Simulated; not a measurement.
# P2Re2Tb, BLYP: a self-consistent calculation at fixed positions

Program: an electronic-structure code (development build), plane waves with its own PAW datasets. The cell is a known structure type with other elements put in, at an estimated volume. It was generated, and needn't be a real material.

## Input

Lengths are in Å, energies in eV and positions fractional. Keys for the starting density, mixing and convergence are left out.

```yaml
crystal:
  lattice:
    - [0.0, 4.222222, 0.0]
    - [4.222222, 0.0, 0.0]
    - [2.111111, 2.111111, -5.186805]
  atoms:
    - { symbol: P, position: [0.388, 0.388, 0.224] }
    - { symbol: P, position: [0.612, 0.612, 0.776] }
    - { symbol: Re, position: [0.75, 0.25, 0.5] }
    - { symbol: Re, position: [0.25, 0.75, 0.5] }
    - { symbol: Tb, position: [0.0, 0.0, 0.0] }
kpoints:
  mp_grid: { grid: [5, 5, 4], shift: [0.0, 0.0, 0.5] }
magnetization:
  spin_polarized: false
scf:
  occupations: { method: fermi_dirac }
  lower_state_search: "off"
hamiltonian:
  pseudopotentials: { kind: paw }
  xc: blyp
basis:
  ecutwfc: 420
```

## Result

- Free energy: -33266.9115 eV per cell, -6653.3823 eV per atom (its zero depends on the PAW datasets)
- Energy extrapolated to zero smearing: -33266.6367 eV per cell
- Valence electrons: 59
- k-points at the start of the run: 30
- Spin: not polarised

Electrons near each atom are the smooth valence density's integral over a sphere (radii in Å: P 1.39, Re 1.40, Tb 1.40). The spheres may overlap, only waves up to 11 Å⁻¹ are summed, and the values aren't ionic charges.

| Atom | Electrons |
|---|---|
| P 1 | 4.88 |
| P 2 | 4.88 |
| Re 3 | 13.62 |
| Re 4 | 13.62 |
| Tb 5 | 16.89 |

Long-wave Fourier components of the smooth valence density, as its integral over the cell times exp(-iG·r), in electrons:

| h k l | d, Å | Re | Im |
|---|---|---|---|
| 0 0 1 | 5.187 | -7.48 | 0.00 |
| 0 1 0 | 3.911 | 9.69 | 0.00 |
| 0 1 1 | 3.911 | 9.69 | 0.00 |
| 1 0 0 | 3.911 | 9.69 | 0.00 |
| 1 0 1 | 3.911 | 9.69 | 0.00 |
| 1 1 1 | 2.986 | -1.29 | 0.00 |
| 1 -1 0 | 2.986 | -1.28 | 0.00 |
| 0 1 2 | 2.675 | 12.0 | 0.00 |
| 0 1 -1 | 2.675 | 12.0 | 0.00 |
| 1 0 2 | 2.675 | 12.0 | 0.00 |
| 1 0 -1 | 2.675 | 12.0 | 0.00 |
| 0 0 2 | 2.593 | 21.6 | 0.00 |
| 1 1 0 | 2.587 | 24.4 | 0.00 |
| 1 1 2 | 2.587 | 24.4 | 0.00 |

This state isn't known to be the ground state.
